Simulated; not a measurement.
# Cu2Ti4S8Mo, r2SCAN: a self-consistent calculation at fixed positions

Program: an electronic-structure code (development build), plane waves with its own PAW datasets. The cell is a crystal's, with a point defect. It was generated, and needn't be a real material.

## Input

Lengths are in Å, energies in eV and positions fractional. Keys for the starting density, mixing and convergence are left out.

```yaml
crystal:
  lattice:
    - [0.054345, 5.161725, 5.30084]
    - [5.14652, 0.050644, 5.304542]
    - [5.20234, 5.221246, -0.005176]
  atoms:
    - { symbol: Cu, position: [0.128653, 0.110293, 0.134367] }
    - { symbol: Cu, position: [0.860856, 0.883683, 0.885341] }
    - { symbol: Ti, position: [0.49817, 0.4965, 0.465664] }
    - { symbol: Ti, position: [0.966854, 0.502883, 0.565928] }
    - { symbol: Ti, position: [0.482367, 0.492662, 0.999557] }
    - { symbol: Ti, position: [0.497227, 0.971468, 0.527698] }
    - { symbol: S, position: [0.252375, 0.246948, 0.300828] }
    - { symbol: S, position: [0.292942, 0.724475, 0.756864] }
    - { symbol: S, position: [0.285055, 0.260422, 0.686181] }
    - { symbol: S, position: [0.725314, 0.289768, 0.772833] }
    - { symbol: S, position: [0.725479, 0.262234, 0.295168] }
    - { symbol: S, position: [0.729457, 0.745037, 0.715169] }
    - { symbol: S, position: [0.306413, 0.73352, 0.222229] }
    - { symbol: S, position: [0.751921, 0.793573, 0.259098] }
    - { symbol: Mo, position: [0.494345, 0.952455, 0.083186] }
kpoints:
  mp_grid: { grid: [3, 3, 3], shift: [0.5, 0.5, 0.0] }
magnetization:
  spin_polarized: false
scf:
  occupations: { method: fermi_dirac }
  lower_state_search: "off"
hamiltonian:
  pseudopotentials: { kind: paw }
  xc: r2scan
basis:
  ecutwfc: 500
```

## Result

- Free energy: -35504.5465 eV per cell, -2366.9698 eV per atom (its zero depends on the PAW datasets)
- Energy extrapolated to zero smearing: -35504.3730 eV per cell
- Valence electrons: 148
- k-points at the start of the run: 14
- Spin: not polarised

Electrons near each atom are the smooth valence density's integral over a sphere (radii in Å: Cu 1.40, Ti 1.40, S 1.32, Mo 1.40). The spheres may overlap, only waves up to 11 Å⁻¹ are summed, and the values aren't ionic charges.

| Atom | Electrons |
|---|---|
| Cu 1 | 18.74 |
| Cu 2 | 18.70 |
| Ti 3 | 11.21 |
| Ti 4 | 11.16 |
| Ti 5 | 11.12 |
| Ti 6 | 11.31 |
| S 7 | 5.43 |
| S 8 | 5.51 |
| S 9 | 5.53 |
| S 10 | 5.53 |
| S 11 | 5.54 |
| S 12 | 5.78 |
| S 13 | 5.80 |
| S 14 | 5.59 |
| Mo 15 | 13.05 |

Long-wave Fourier components of the smooth valence density, as its integral over the cell times exp(-iG·r), in electrons:

| h k l | d, Å | Re | Im |
|---|---|---|---|
| 0 0 1 | 6.057 | 11.4 | -3.79 |
| 1 1 1 | 6.049 | -9.42 | -0.66 |
| 0 1 0 | 5.969 | 15.3 | 5.16 |
| 1 0 0 | 5.963 | -15.3 | 1.48 |
| 1 1 0 | 5.305 | -9.57 | -5.55 |
| 1 0 1 | 5.165 | -11.5 | 6.09 |
| 0 1 1 | 5.146 | 11.9 | -4.09 |
| 0 1 -1 | 3.704 | 37.4 | 12.8 |
| 2 1 1 | 3.698 | -22.7 | -0.31 |
| 1 0 -1 | 3.694 | 25.1 | -6.76 |
| 1 2 1 | 3.693 | -40.7 | 4.60 |
| 1 1 2 | 3.685 | -38.9 | 23.5 |
| 1 -1 0 | 3.607 | 23.4 | 4.16 |
| 1 1 -1 | 3.191 | 31.7 | 5.01 |

This state isn't known to be the ground state.
